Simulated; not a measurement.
# TeZn, a composed functional: a self-consistent calculation at fixed positions

Program: an electronic-structure code (development build), plane waves with its own PAW datasets. The cell matches entry 1540103 of the Crystallography Open Database, at 0.970 times its volume per atom.

## Input

Lengths are in Å, energies in eV and positions fractional. Keys for the starting density, mixing and convergence are left out.

```yaml
crystal:
  lattice:
    - [0.0, 3.02041916, 3.02041916]
    - [3.02041916, 0.0, 3.02041916]
    - [3.02041916, 3.02041916, 0.0]
  atoms:
    - { symbol: Te, position: [0.0, 0.0, 0.0] }
    - { symbol: Zn, position: [0.5, 0.5, 0.5] }
kpoints:
  mp_grid: { grid: [5, 5, 5], shift: [0.0, 0.0, 0.0] }
magnetization:
  spin_polarized: false
scf:
  occupations: { method: gaussian, width: 0.0355 }
  lower_state_search: "off"
hamiltonian:
  pseudopotentials: { kind: paw }
  xc: { exchange: r2scan, correlation: pbesol }
basis:
  ecutwfc: 500
```

## Result

- Free energy: -10335.2244 eV per cell, -5167.6122 eV per atom (its zero depends on the PAW datasets)
- Energy extrapolated to zero smearing: -10335.2234 eV per cell
- Valence electrons: 28
- k-points at the start of the run: 10
- Spin: not polarised

Electrons near each atom are the smooth valence density's integral over a sphere (radii in Å: Te 1.40, Zn 1.40). The spheres may overlap, only waves up to 11 Å⁻¹ are summed, and the values aren't ionic charges.

| Atom | Electrons |
|---|---|
| Te 1 | 14.07 |
| Zn 2 | 10.81 |

Long-wave Fourier components of the smooth valence density, as the integral over the cell of the density times exp(-iG·r), in electrons:

| h k l | d, Å | Re | Im |
|---|---|---|---|
| 0 0 1 | 3.488 | 1.59 | 0.00 |
| 0 1 0 | 3.488 | 1.59 | 0.00 |
| 1 0 0 | 3.488 | 1.59 | 0.00 |
| 1 1 1 | 3.488 | 1.59 | 0.00 |
| 0 1 1 | 3.020 | 17.8 | 0.00 |
| 1 0 1 | 3.020 | 17.8 | 0.00 |
| 1 1 0 | 3.020 | 17.8 | 0.00 |
| 0 1 -1 | 2.136 | 13.2 | 0.00 |
| 1 0 -1 | 2.136 | 13.2 | 0.00 |
| 1 1 2 | 2.136 | 13.2 | 0.00 |
| 1 2 1 | 2.136 | 13.2 | 0.00 |
| 1 -1 0 | 2.136 | 13.2 | 0.00 |
| 2 1 1 | 2.136 | 13.2 | 0.00 |
| 0 1 2 | 1.821 | -0.77 | 0.00 |

This state isn't known to be the ground state.
